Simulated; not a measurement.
# AsLa, PBEsol: a self-consistent calculation at fixed positions

Program: an electronic-structure code (development build), plane waves with its own PAW datasets. The cell is a known structure type with other elements put in, at an estimated volume. It was generated, and needn't be a real material.

## Input

Lengths are in Å, energies in eV and positions fractional. Keys for the starting density, mixing and convergence are left out.

```yaml
crystal:
  lattice:
    - [0.0, 3.01566, 3.01566]
    - [3.01566, 0.0, 3.01566]
    - [3.01566, 3.01566, 0.0]
  atoms:
    - { symbol: As, position: [0.5, 0.5, 0.5] }
    - { symbol: La, position: [0.0, 0.0, 0.0] }
kpoints:
  mp_grid: { grid: [5, 5, 5], shift: [0.0, 0.0, 0.0] }
magnetization:
  spin_polarized: false
scf:
  occupations: { method: fermi_dirac }
  lower_state_search: "off"
hamiltonian:
  pseudopotentials: { kind: paw }
  xc: pbesol
basis:
  ecutwfc: 420
```

## Result

- Free energy: -10977.3406 eV per cell, -5488.6703 eV per atom (its zero depends on the PAW datasets)
- Energy extrapolated to zero smearing: -10977.3304 eV per cell
- Valence electrons: 26
- k-points at the start of the run: 10
- Spin: not polarised

Electrons near each atom are the smooth valence density's integral over a sphere (radii in Å: As 1.40, La 1.40). The spheres may overlap, only waves up to 11 Å⁻¹ are summed, and the values aren't ionic charges.

| Atom | Electrons |
|---|---|
| As 1 | 14.22 |
| La 2 | 8.23 |

Long-wave Fourier components of the smooth valence density, as its integral over the cell times exp(-iG·r), in electrons:

| h k l | d, Å | Re | Im |
|---|---|---|---|
| 1 1 1 | 3.482 | -6.08 | 0.00 |
| 0 0 1 | 3.482 | -6.08 | 0.00 |
| 0 1 0 | 3.482 | -6.08 | 0.00 |
| 1 0 0 | 3.482 | -6.08 | 0.00 |
| 0 1 1 | 3.016 | 14.2 | 0.00 |
| 1 0 1 | 3.016 | 14.2 | 0.00 |
| 1 1 0 | 3.016 | 14.2 | 0.00 |
| 0 1 -1 | 2.132 | 9.37 | 0.00 |
| 1 0 -1 | 2.132 | 9.37 | 0.00 |
| 1 1 2 | 2.132 | 9.37 | 0.00 |
| 1 2 1 | 2.132 | 9.37 | 0.00 |
| 1 -1 0 | 2.132 | 9.37 | 0.00 |
| 2 1 1 | 2.132 | 9.37 | 0.00 |
| 1 2 2 | 1.819 | -5.44 | 0.00 |

This state isn't known to be the ground state.
